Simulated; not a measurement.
# CeGe2, r2SCAN: a self-consistent calculation at fixed positions

Program: an electronic-structure code (development build), plane waves with its own PAW datasets. The cell is a known structure type with other elements put in, then strained and with its atoms displaced. It was generated, and needn't be a real material.

## Input

Lengths are in Å, energies in eV and positions fractional. Keys for the starting density, mixing and convergence are left out.

```yaml
crystal:
  lattice:
    - [-0.007436, 3.618369, -0.05882]
    - [3.558547, -0.007436, 0.029351]
    - [1.739553, 1.877618, -4.434085]
  atoms:
    - { symbol: Ce, position: [0.998526, 0.058393, 0.954468] }
    - { symbol: Ge, position: [0.291482, 0.335153, 0.356317] }
    - { symbol: Ge, position: [0.751963, 0.644237, 0.639507] }
kpoints:
  mp_grid: { grid: [5, 5, 4], shift: [0.5, 0.0, 0.0] }
magnetization:
  spin_polarized: false
scf:
  occupations: { method: fermi_dirac, width: 0.0433 }
  lower_state_search: standard
hamiltonian:
  pseudopotentials: { kind: paw }
  xc: r2scan
basis:
  ecutwfc: 500
```

## Result

- Free energy: -15195.1192 eV per cell, -5065.0397 eV per atom (its zero depends on the PAW datasets)
- Energy extrapolated to zero smearing: -15195.1138 eV per cell
- Valence electrons: 40
- k-points at the start of the run: 51
- Spin: not polarised

Electrons near each atom are the smooth valence density's integral over a sphere (radii in Å: Ce 1.40, Ge 1.40). The spheres may overlap, only waves up to 11 Å⁻¹ are summed, and the values aren't ionic charges.

| Atom | Electrons |
|---|---|
| Ce 1 | 9.68 |
| Ge 2 | 13.18 |
| Ge 3 | 13.28 |

Long-wave Fourier components of the smooth valence density, as the integral over the cell of the density times exp(-iG·r), in electrons:

| h k l | d, Å | Re | Im |
|---|---|---|---|
| 0 0 1 | 4.417 | -7.45 | 2.01 |
| 1 0 1 | 3.386 | -8.99 | 3.48 |
| 0 1 0 | 3.319 | -6.61 | -2.76 |
| 1 0 0 | 3.310 | 2.85 | 0.41 |
| 0 1 1 | 3.282 | -0.57 | -0.90 |
| 1 -1 0 | 2.541 | 18.2 | -1.98 |
| 1 1 1 | 2.532 | 20.4 | -1.24 |
| 1 0 2 | 2.321 | 18.1 | -0.47 |
| 0 1 -1 | 2.287 | 17.9 | -0.54 |
| 0 1 2 | 2.251 | 16.9 | 1.79 |
| 1 0 -1 | 2.248 | 15.6 | -2.66 |
| 1 -1 1 | 2.236 | -1.41 | 1.92 |
| 0 0 2 | 2.209 | -1.52 | 1.02 |
| 1 1 2 | 2.207 | -5.66 | 0.82 |

This state isn't known to be the ground state. Spin polarisation was switched off, and a magnetic state may lie much lower.
